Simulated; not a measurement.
# In2Tm4, PBE: a self-consistent calculation at fixed positions

Program: an electronic-structure code (development build), plane waves with its own PAW datasets. The cell is disordered. It was generated, and needn't be a real material.

## Input

Lengths are in Å, energies in eV and positions fractional. Keys for the starting density, mixing and convergence are left out.

```yaml
crystal:
  lattice:
    - [6.309984, -0.828185, 0.405402]
    - [0.838308, 5.252564, 0.273752]
    - [-0.832416, 0.111081, 5.312296]
  atoms:
    - { symbol: In, position: [0.010785, 0.227679, 0.778134] }
    - { symbol: In, position: [0.434097, 0.694986, 0.028775] }
    - { symbol: Tm, position: [0.903416, 0.981748, 0.221059] }
    - { symbol: Tm, position: [0.490323, 0.189273, 0.834365] }
    - { symbol: Tm, position: [0.633502, 0.67987, 0.558964] }
    - { symbol: Tm, position: [0.176487, 0.459751, 0.359547] }
kpoints:
  mp_grid: { grid: [3, 4, 4], shift: [0.0, 0.5, 0.0] }
magnetization:
  spin_polarized: false
scf:
  occupations: { method: fermi_dirac }
  lower_state_search: "off"
hamiltonian:
  pseudopotentials: { kind: paw }
  xc: pbe
basis:
  ecutwfc: 420
```

## Result

- Free energy: -62839.7109 eV per cell, -10473.2851 eV per atom (its zero depends on the PAW datasets)
- Energy extrapolated to zero smearing: -62839.0202 eV per cell
- Valence electrons: 118
- k-points at the start of the run: 24
- Spin: not polarised

Electrons near each atom are the smooth valence density's integral over a sphere (radii in Å: In 1.40, Tm 1.40). The spheres may overlap, only waves up to 11 Å⁻¹ are summed, and the values aren't ionic charges.

| Atom | Electrons |
|---|---|
| In 1 | 11.59 |
| In 2 | 11.69 |
| Tm 3 | 20.95 |
| Tm 4 | 20.99 |
| Tm 5 | 20.96 |
| Tm 6 | 20.99 |

Long-wave Fourier components of the smooth valence density, as its integral over the cell times exp(-iG·r), in electrons:

| h k l | d, Å | Re | Im |
|---|---|---|---|
| 1 0 0 | 6.345 | -7.38 | 2.06 |
| 0 0 1 | 5.348 | -5.04 | -1.88 |
| 0 1 0 | 5.317 | -2.72 | -3.73 |
| 1 0 -1 | 4.295 | -0.92 | 25.7 |
| 1 1 0 | 4.148 | -5.89 | 9.08 |
| 1 -1 0 | 4.006 | 25.1 | 32.9 |
| 1 0 1 | 3.911 | -13.2 | -34.4 |
| 0 1 1 | 3.868 | 39.3 | -12.6 |
| 0 1 -1 | 3.680 | 4.37 | -13.8 |
| 1 -1 -1 | 3.367 | -38.9 | -3.12 |
| 1 1 -1 | 3.315 | -2.81 | 21.3 |
| 1 1 1 | 3.242 | 36.7 | -4.07 |
| 2 0 0 | 3.173 | 23.5 | -7.15 |
| 1 -1 1 | 3.066 | 12.4 | -20.0 |

This state isn't known to be the ground state.
